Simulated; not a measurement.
# Cr2NiS4, r2SCAN: a self-consistent calculation at fixed positions

Program: an electronic-structure code (development build), plane waves with its own PAW datasets. The cell is a crystal's, with a point defect. It was generated, and needn't be a real material.

## Input

Lengths are in Å, energies in eV and positions fractional. Keys for the starting density, mixing and convergence are left out.

```yaml
crystal:
  lattice:
    - [-0.003116, 3.411553, 0.014425]
    - [5.848957, -0.005412, 0.032095]
    - [-2.855621, 1.684901, -5.462533]
  atoms:
    - { symbol: Cr, position: [0.486965, 0.498914, 0.01157] }
    - { symbol: Ni, position: [0.250957, 0.767312, 0.510888] }
    - { symbol: Cr, position: [0.782606, 0.227862, 0.478805] }
    - { symbol: S, position: [0.883414, 0.474234, 0.25541] }
    - { symbol: S, position: [0.125832, 0.523516, 0.728349] }
    - { symbol: S, position: [0.405427, 0.941864, 0.231496] }
    - { symbol: S, position: [0.618089, 0.063583, 0.760235] }
kpoints:
  mp_grid: { grid: [6, 4, 4], shift: [0.5, 0.5, 0.0] }
magnetization:
  spin_polarized: false
scf:
  occupations: { method: fermi_dirac }
  lower_state_search: "off"
hamiltonian:
  pseudopotentials: { kind: paw }
  xc: r2scan
basis:
  ecutwfc: 500
```

## Result

- Free energy: -16236.6920 eV per cell, -2319.5274 eV per atom (its zero depends on the PAW datasets)
- Energy extrapolated to zero smearing: -16236.5729 eV per cell
- Valence electrons: 70
- k-points at the start of the run: 48
- Spin: not polarised

Electrons near each atom are the smooth valence density's integral over a sphere (radii in Å: Cr 1.40, Ni 1.38, S 1.32). The spheres may overlap, only waves up to 11 Å⁻¹ are summed, and the values aren't ionic charges.

| Atom | Electrons |
|---|---|
| Cr 1 | 13.73 |
| Ni 2 | 17.72 |
| Cr 3 | 13.58 |
| S 4 | 5.53 |
| S 5 | 5.48 |
| S 6 | 5.46 |
| S 7 | 5.43 |

Long-wave Fourier components of the smooth valence density, as the integral over the cell of the density times exp(-iG·r), in electrons:

| h k l | d, Å | Re | Im |
|---|---|---|---|
| 0 0 1 | 5.454 | -16.1 | -1.38 |
| 0 1 0 | 5.171 | -9.02 | 3.91 |
| 0 1 -1 | 5.139 | -13.1 | -5.14 |
| 1 0 0 | 3.264 | -8.21 | -5.05 |
| 1 0 1 | 3.248 | -9.85 | 4.40 |
| 0 1 1 | 3.098 | -12.4 | -3.75 |
| 0 1 -2 | 3.078 | -11.1 | 2.70 |
| 1 -1 1 | 2.949 | 27.4 | -1.48 |
| 1 1 0 | 2.945 | 26.3 | -1.02 |
| 0 2 -1 | 2.924 | 26.4 | 0.43 |
| 0 0 2 | 2.727 | 21.4 | -1.45 |
| 1 -1 0 | 2.606 | -19.0 | 2.55 |
| 1 1 -1 | 2.595 | -6.09 | 3.03 |
| 1 1 1 | 2.587 | -18.6 | 2.01 |

This state isn't known to be the ground state. Spin polarisation was switched off, and a magnetic state may lie much lower.
